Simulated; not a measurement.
# Pb12W4S, PBE: a self-consistent calculation at fixed positions

Program: an electronic-structure code (development build), plane waves with its own PAW datasets. The cell is a crystal's, with a point defect. It was generated, and needn't be a real material.

## Input

Lengths are in Å, energies in eV and positions fractional. Keys for the starting density, mixing and convergence are left out.

```yaml
crystal:
  lattice:
    - [4.796658, -0.012685, -4.672602]
    - [-0.026395, 9.482199, -0.001026]
    - [4.728888, -0.01371, 4.604832]
  atoms:
    - { symbol: Pb, position: [0.247995, 0.248549, 0.746299] }
    - { symbol: Pb, position: [0.248172, 0.749935, 0.744199] }
    - { symbol: Pb, position: [0.751117, 0.250283, 0.250183] }
    - { symbol: Pb, position: [0.746729, 0.757414, 0.251582] }
    - { symbol: Pb, position: [0.002175, 0.996734, 0.501305] }
    - { symbol: Pb, position: [0.989938, 0.502095, 0.499786] }
    - { symbol: Pb, position: [0.497008, 0.995187, 0.994949] }
    - { symbol: Pb, position: [0.502093, 0.503139, 0.004368] }
    - { symbol: Pb, position: [0.255927, 0.253806, 0.258615] }
    - { symbol: Pb, position: [0.254475, 0.745997, 0.246095] }
    - { symbol: Pb, position: [0.749063, 0.252314, 0.755892] }
    - { symbol: Pb, position: [0.748209, 0.7486, 0.749864] }
    - { symbol: W, position: [0.00467, 0.997817, 0.002725] }
    - { symbol: W, position: [0.998073, 0.501603, 0.0003] }
    - { symbol: W, position: [0.505831, 0.000809, 0.498442] }
    - { symbol: W, position: [0.500407, 0.498742, 0.498214] }
    - { symbol: S, position: [0.030346, 0.735974, 0.012279] }
kpoints:
  mp_grid: { grid: [3, 2, 3], shift: [0.0, 0.0, 0.5] }
magnetization:
  spin_polarized: false
scf:
  occupations: { method: fermi_dirac }
  lower_state_search: "off"
hamiltonian:
  pseudopotentials: { kind: paw }
  xc: pbe
basis:
  ecutwfc: 420
```

## Result

- Free energy: -185296.2048 eV per cell, -10899.7768 eV per atom (its zero depends on the PAW datasets)
- Energy extrapolated to zero smearing: -185295.8212 eV per cell
- Valence electrons: 230
- k-points at the start of the run: 10
- Spin: not polarised

Electrons near each atom are the smooth valence density's integral over a sphere (radii in Å: Pb 1.40, W 1.40, S 1.32). The spheres may overlap, only waves up to 11 Å⁻¹ are summed, and the values aren't ionic charges.

| Atom | Electrons |
|---|---|
| Pb 1 | 12.03 |
| Pb 2 | 12.26 |
| Pb 3 | 12.03 |
| Pb 4 | 12.16 |
| Pb 5 | 12.03 |
| Pb 6 | 12.04 |
| Pb 7 | 12.04 |
| Pb 8 | 12.04 |
| Pb 9 | 12.03 |
| Pb 10 | 12.34 |
| Pb 11 | 12.03 |
| Pb 12 | 12.11 |
| W 13 | 12.10 |
| W 14 | 12.28 |
| W 15 | 11.98 |
| W 16 | 11.98 |
| S 17 | 6.36 |

Long-wave Fourier components of the smooth valence density, as its integral over the cell times exp(-iG·r), in electrons:

| h k l | d, Å | Re | Im |
|---|---|---|---|
| 0 1 0 | 9.482 | -0.74 | 6.66 |
| 1 0 0 | 6.694 | 4.00 | -0.13 |
| 0 0 1 | 6.598 | 4.18 | -0.73 |
| 1 -1 0 | 5.478 | -1.24 | -5.00 |
| 1 1 0 | 5.459 | 0.51 | 3.91 |
| 0 1 -1 | 5.426 | -0.77 | 4.84 |
| 0 1 1 | 5.406 | -0.09 | 5.89 |
| 1 0 1 | 4.762 | 4.26 | -0.13 |
| 0 2 0 | 4.741 | -3.93 | 0.67 |
| 1 0 -1 | 4.638 | 4.23 | -1.40 |
| 1 -1 1 | 4.265 | -1.15 | -3.89 |
| 1 1 1 | 4.246 | 2.89 | 2.09 |
| 1 1 -1 | 4.167 | 0.03 | 3.51 |
| 1 -1 -1 | 4.166 | -3.26 | -2.75 |

This state isn't known to be the ground state.
